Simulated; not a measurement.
# Ge2Cs4F11, r2SCAN: a self-consistent calculation at fixed positions

Program: an electronic-structure code (development build), plane waves with its own PAW datasets. The cell is a crystal's, with a point defect. It was generated, and needn't be a real material.

## Input

Lengths are in Å, energies in eV and positions fractional. Keys for the starting density, mixing and convergence are left out.

```yaml
crystal:
  lattice:
    - [-4.618443, 0.048785, 4.571504]
    - [4.418668, 0.008466, 4.371728]
    - [-0.04032, 9.038332, 0.057251]
  atoms:
    - { symbol: Ge, position: [0.002795, 0.998969, 0.997792] }
    - { symbol: Ge, position: [0.49644, 0.498906, 0.496575] }
    - { symbol: Cs, position: [0.996071, 0.501982, 0.254845] }
    - { symbol: Cs, position: [0.50496, 0.996549, 0.747811] }
    - { symbol: Cs, position: [0.990877, 0.494962, 0.747844] }
    - { symbol: Cs, position: [0.49287, 0.996614, 0.250781] }
    - { symbol: F, position: [0.300882, 0.702572, 0.499496] }
    - { symbol: F, position: [0.805868, 0.204272, 0.995185] }
    - { symbol: F, position: [0.001341, 0.990639, 0.201473] }
    - { symbol: F, position: [0.51135, 0.510983, 0.690987] }
    - { symbol: F, position: [0.200564, 0.80132, 0.003039] }
    - { symbol: F, position: [0.701944, 0.304254, 0.498096] }
    - { symbol: F, position: [0.001798, 0.000352, 0.796677] }
    - { symbol: F, position: [0.503119, 0.505814, 0.304532] }
    - { symbol: F, position: [0.700812, 0.693919, 0.498523] }
    - { symbol: F, position: [0.301636, 0.298371, 0.496748] }
    - { symbol: F, position: [0.790382, 0.797642, 0.998337] }
kpoints:
  mp_grid: { grid: [3, 3, 2], shift: [0.0, 0.0, 0.0] }
magnetization:
  spin_polarized: false
scf:
  occupations: { method: fermi_dirac }
  lower_state_search: "off"
hamiltonian:
  pseudopotentials: { kind: paw }
  xc: r2scan
total_charge: 1
basis:
  ecutwfc: 500
```

## Result

- Free energy: -40277.5048 eV per cell, -2369.2650 eV per atom (its zero depends on the PAW datasets)
- Energy extrapolated to zero smearing: -40277.5048 eV per cell
- Valence electrons: 140
- k-points at the start of the run: 10
- Spin: not polarised

Electrons near each atom are the smooth valence density's integral over a sphere (radii in Å: Ge 1.40, Cs 1.40, F 0.96). The spheres may overlap, only waves up to 11 Å⁻¹ are summed, and the values aren't ionic charges.

| Atom | Electrons |
|---|---|
| Ge 1 | 14.40 |
| Ge 2 | 15.72 |
| Cs 3 | 6.66 |
| Cs 4 | 6.66 |
| Cs 5 | 6.66 |
| Cs 6 | 6.66 |
| F 7 | 6.77 |
| F 8 | 6.72 |
| F 9 | 6.70 |
| F 10 | 6.79 |
| F 11 | 6.73 |
| F 12 | 6.77 |
| F 13 | 6.71 |
| F 14 | 6.81 |
| F 15 | 6.79 |
| F 16 | 6.79 |
| F 17 | 6.73 |

Long-wave Fourier components of the smooth valence density, as its integral over the cell times exp(-iG·r), in electrons:

| h k l | d, Å | Re | Im |
|---|---|---|---|
| 0 0 1 | 9.037 | -8.46 | -0.31 |
| 1 0 0 | 6.497 | -2.44 | 7.14 |
| 0 1 0 | 6.215 | -2.72 | 7.73 |
| 1 0 1 | 5.314 | 44.4 | 6.80 |
| 1 0 -1 | 5.238 | 46.9 | 5.52 |
| 0 1 1 | 5.128 | 46.4 | 7.00 |
| 0 1 -1 | 5.114 | 45.3 | 5.74 |
| 0 0 2 | 4.519 | 25.5 | 1.32 |
| 1 -1 0 | 4.515 | 25.1 | -0.89 |
| 1 1 0 | 4.468 | 36.5 | 0.70 |
| 1 -1 1 | 4.053 | -7.54 | 0.04 |
| 1 -1 -1 | 4.025 | -5.81 | 0.45 |
| 1 1 1 | 4.025 | 5.07 | 3.39 |
| 1 1 -1 | 3.986 | 3.29 | 3.55 |

This state isn't known to be the ground state.
